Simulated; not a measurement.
# Mo6Sn2, a composed functional: a self-consistent calculation at fixed positions

Program: an electronic-structure code (development build), plane waves with its own PAW datasets. The cell is disordered. It was generated, and needn't be a real material.

## Input

Lengths are in Å, energies in eV and positions fractional. Keys for the starting density, mixing and convergence are left out.

```yaml
crystal:
  lattice:
    - [5.334789, 0.022436, -0.216194]
    - [-0.462364, 4.707318, 0.496831]
    - [-1.025603, 0.257116, 5.762522]
  atoms:
    - { symbol: Mo, position: [0.459559, 0.829093, 0.155168] }
    - { symbol: Mo, position: [0.966972, 0.90808, 0.315436] }
    - { symbol: Mo, position: [0.900174, 0.431644, 0.060392] }
    - { symbol: Mo, position: [0.357414, 0.356863, 0.962474] }
    - { symbol: Mo, position: [0.066623, 0.374756, 0.528812] }
    - { symbol: Mo, position: [0.458979, 0.761818, 0.61511] }
    - { symbol: Sn, position: [0.639576, 0.266529, 0.673966] }
    - { symbol: Sn, position: [0.002504, 0.953413, 0.873652] }
kpoints:
  mp_grid: { grid: [4, 4, 3], shift: [0.5, 0.5, 0.0] }
magnetization:
  spin_polarized: false
scf:
  occupations: { method: fermi_dirac }
  lower_state_search: "off"
hamiltonian:
  pseudopotentials: { kind: paw }
  xc: { exchange: rpbe, correlation: pbe }
basis:
  ecutwfc: 420
```

## Result

- Free energy: -41834.9809 eV per cell, -5229.3726 eV per atom (its zero depends on the PAW datasets)
- Energy extrapolated to zero smearing: -41834.8476 eV per cell
- Valence electrons: 112
- k-points at the start of the run: 24
- Spin: not polarised

Electrons near each atom are the smooth valence density's integral over a sphere (radii in Å: Mo 1.40, Sn 1.40). The spheres may overlap, only waves up to 11 Å⁻¹ are summed, and the values aren't ionic charges.

| Atom | Electrons |
|---|---|
| Mo 1 | 12.72 |
| Mo 2 | 12.78 |
| Mo 3 | 12.89 |
| Mo 4 | 13.01 |
| Mo 5 | 12.91 |
| Mo 6 | 12.85 |
| Sn 7 | 12.94 |
| Sn 8 | 12.89 |

Long-wave Fourier components of the smooth valence density, as its integral over the cell times exp(-iG·r), in electrons:

| h k l | d, Å | Re | Im |
|---|---|---|---|
| 0 0 1 | 5.661 | 6.67 | 6.62 |
| 1 0 0 | 5.204 | 5.69 | -1.65 |
| 0 1 0 | 4.682 | 0.09 | -2.17 |
| 1 0 -1 | 4.288 | 1.08 | 6.76 |
| 0 1 1 | 3.899 | 12.3 | -6.78 |
| 1 -1 0 | 3.598 | -1.40 | 9.15 |
| 1 0 1 | 3.495 | 0.03 | -9.74 |
| 1 -1 -1 | 3.457 | 5.67 | -10.9 |
| 1 1 0 | 3.374 | 7.46 | -5.58 |
| 0 1 -1 | 3.373 | -13.5 | 1.76 |
| 1 1 -1 | 2.932 | 5.44 | -6.05 |
| 1 1 1 | 2.866 | -5.37 | 11.0 |
| 0 0 2 | 2.830 | 7.17 | -11.4 |
| 1 -1 1 | 2.740 | 9.04 | -7.25 |

This state isn't known to be the ground state.
